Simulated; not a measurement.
# SbLu, r2SCAN: a self-consistent calculation at fixed positions

Program: an electronic-structure code (development build), plane waves with its own PAW datasets. The cell is a known structure type with other elements put in, then strained and with its atoms displaced. It was generated, and needn't be a real material.

## Input

Lengths are in Å, energies in eV and positions fractional. Keys for the starting density, mixing and convergence are left out.

```yaml
crystal:
  lattice:
    - [-0.00965, 2.932456, 2.938656]
    - [3.130119, -0.04244, 2.971446]
    - [3.168362, 3.003489, -0.080683]
  atoms:
    - { symbol: Sb, position: [0.504902, 0.508312, 0.49144] }
    - { symbol: Lu, position: [0.007425, 0.005185, 0.000509] }
kpoints:
  mp_grid: { grid: [5, 5, 5], shift: [0.0, 0.0, 0.0] }
magnetization:
  spin_polarized: false
scf:
  occupations: { method: fermi_dirac }
  lower_state_search: "off"
hamiltonian:
  pseudopotentials: { kind: paw }
  xc: r2scan
basis:
  ecutwfc: 500
```

## Result

- Free energy: -21245.2036 eV per cell, -10622.6018 eV per atom (its zero depends on the PAW datasets)
- Energy extrapolated to zero smearing: -21245.1989 eV per cell
- Valence electrons: 40
- k-points at the start of the run: 63
- Spin: not polarised

Electrons near each atom are the smooth valence density's integral over a sphere (radii in Å: Sb 1.40, Lu 1.40). The spheres may overlap, only waves up to 11 Å⁻¹ are summed, and the values aren't ionic charges.

| Atom | Electrons |
|---|---|
| Sb 1 | 13.38 |
| Lu 2 | 22.79 |

Long-wave Fourier components of the smooth valence density, as its integral over the cell times exp(-iG·r), in electrons:

| h k l | d, Å | Re | Im |
|---|---|---|---|
| 0 0 1 | 3.589 | 8.53 | -0.62 |
| 0 1 0 | 3.531 | 8.50 | -0.08 |
| 1 0 0 | 3.475 | 8.46 | -0.56 |
| 1 1 1 | 3.461 | 8.41 | -1.23 |
| 0 1 1 | 3.154 | 27.0 | -0.62 |
| 1 1 0 | 2.994 | 25.9 | -2.09 |
| 1 0 1 | 2.987 | 25.9 | -0.65 |
| 1 0 -1 | 2.188 | 20.1 | -1.14 |
| 1 1 2 | 2.179 | 20.0 | -1.01 |
| 1 -1 0 | 2.159 | 19.9 | -0.05 |
| 0 1 -1 | 2.156 | 19.8 | -1.07 |
| 1 2 1 | 2.155 | 19.8 | -2.07 |
| 2 1 1 | 2.076 | 19.0 | -2.04 |
| 0 1 2 | 1.903 | 6.56 | -0.77 |

This state isn't known to be the ground state.
